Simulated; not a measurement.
# O4Pr2Zn2, PBEsol +U: a self-consistent calculation at fixed positions

Program: an electronic-structure code (development build), plane waves with its own PAW datasets. The cell is a known structure type with other elements put in, at an estimated volume. It was generated, and needn't be a real material.

## Input

Lengths are in Å, energies in eV and positions fractional. Keys for the starting density, mixing and convergence are left out.

```yaml
crystal:
  lattice:
    - [0.0, 4.469597, 0.0]
    - [4.469597, 0.0, 0.0]
    - [2.234799, 2.234799, -5.043893]
  atoms:
    - { symbol: O, position: [0.219, 0.219, 0.562] }
    - { symbol: O, position: [0.969, 0.469, 0.062] }
    - { symbol: O, position: [0.531, 0.031, 0.938] }
    - { symbol: O, position: [0.781, 0.781, 0.438] }
    - { symbol: Pr, position: [0.0, 0.0, 0.0], spin: 2.0 }
    - { symbol: Pr, position: [0.75, 0.25, 0.5], spin: -2.0 }
    - { symbol: Zn, position: [0.5, 0.5, 0.0] }
    - { symbol: Zn, position: [0.25, 0.75, 0.5] }
kpoints:
  mp_grid: { grid: [5, 5, 4], shift: [0.0, 0.0, 0.0] }
magnetization:
  spin_polarized: true
scf:
  occupations: { method: cold, width: 0.0183 }
hamiltonian:
  pseudopotentials: { kind: paw }
  xc: pbesol
  hubbard:
    projectors: all-electron-ortho-atomic
    sites: [{ species: Pr, l: f, u_eff: 5.1 }]
    double_counting: amf
basis:
  ecutwfc: 420
```

## Result

- Free energy: -22499.3330 eV per cell, -2812.4166 eV per atom (its zero depends on the PAW datasets)
- Energy extrapolated to zero smearing: -22499.3329 eV per cell
- Valence electrons: 74
- k-points at the start of the run: 51 (the crystal's symmetry wasn't imposed)
- Spin: collinear
- Total spin moment of the cell: about 0.1 μB

Electrons near each atom are the smooth valence density's integral over a sphere (radii in Å: O 0.95, Pr 1.40, Zn 1.40). The spheres may overlap, only waves up to 11 Å⁻¹ are summed, and the values aren't ionic charges. The spin moments are the program's own, from other spheres that don't overlap.

| Atom | Electrons | Spin moment, μB |
|---|---|---|
| O 1 | 5.72 | 0.01 |
| O 2 | 5.72 | 0.01 |
| O 3 | 5.72 | 0.01 |
| O 4 | 5.72 | 0.00 |
| Pr 5 | 10.94 | 0.01 |
| Pr 6 | 10.94 | -0.01 |
| Zn 7 | 11.24 | 0.01 |
| Zn 8 | 11.24 | 0.01 |

Long-wave Fourier components of the smooth valence density, as its integral over the cell times exp(-iG·r), in electrons:

| h k l | d, Å | Re | Im |
|---|---|---|---|
| 0 1 1 | 4.087 | 0.37 | 0.37 |
| 1 0 1 | 4.087 | 0.37 | -0.37 |
| 0 1 0 | 4.087 | 0.37 | -0.37 |
| 1 0 0 | 4.087 | 0.38 | 0.38 |
| 0 1 2 | 2.687 | -7.67 | 7.68 |
| 1 0 2 | 2.687 | -7.67 | -7.66 |
| 0 1 -1 | 2.687 | -7.68 | -7.67 |
| 1 0 -1 | 2.687 | -7.66 | 7.66 |
| 1 1 2 | 2.678 | 10.0 | 0.00 |
| 1 -1 1 | 2.678 | 10.0 | 0.00 |
| 1 -1 -1 | 2.678 | 10.1 | 0.00 |
| 1 1 0 | 2.678 | 10.1 | 0.00 |
| 0 0 2 | 2.522 | 35.0 | 0.00 |
| 0 2 1 | 2.235 | 34.7 | 0.00 |

This state isn't known to be the ground state. An open f shell has many self-consistent states, and a run often ends in a higher one.
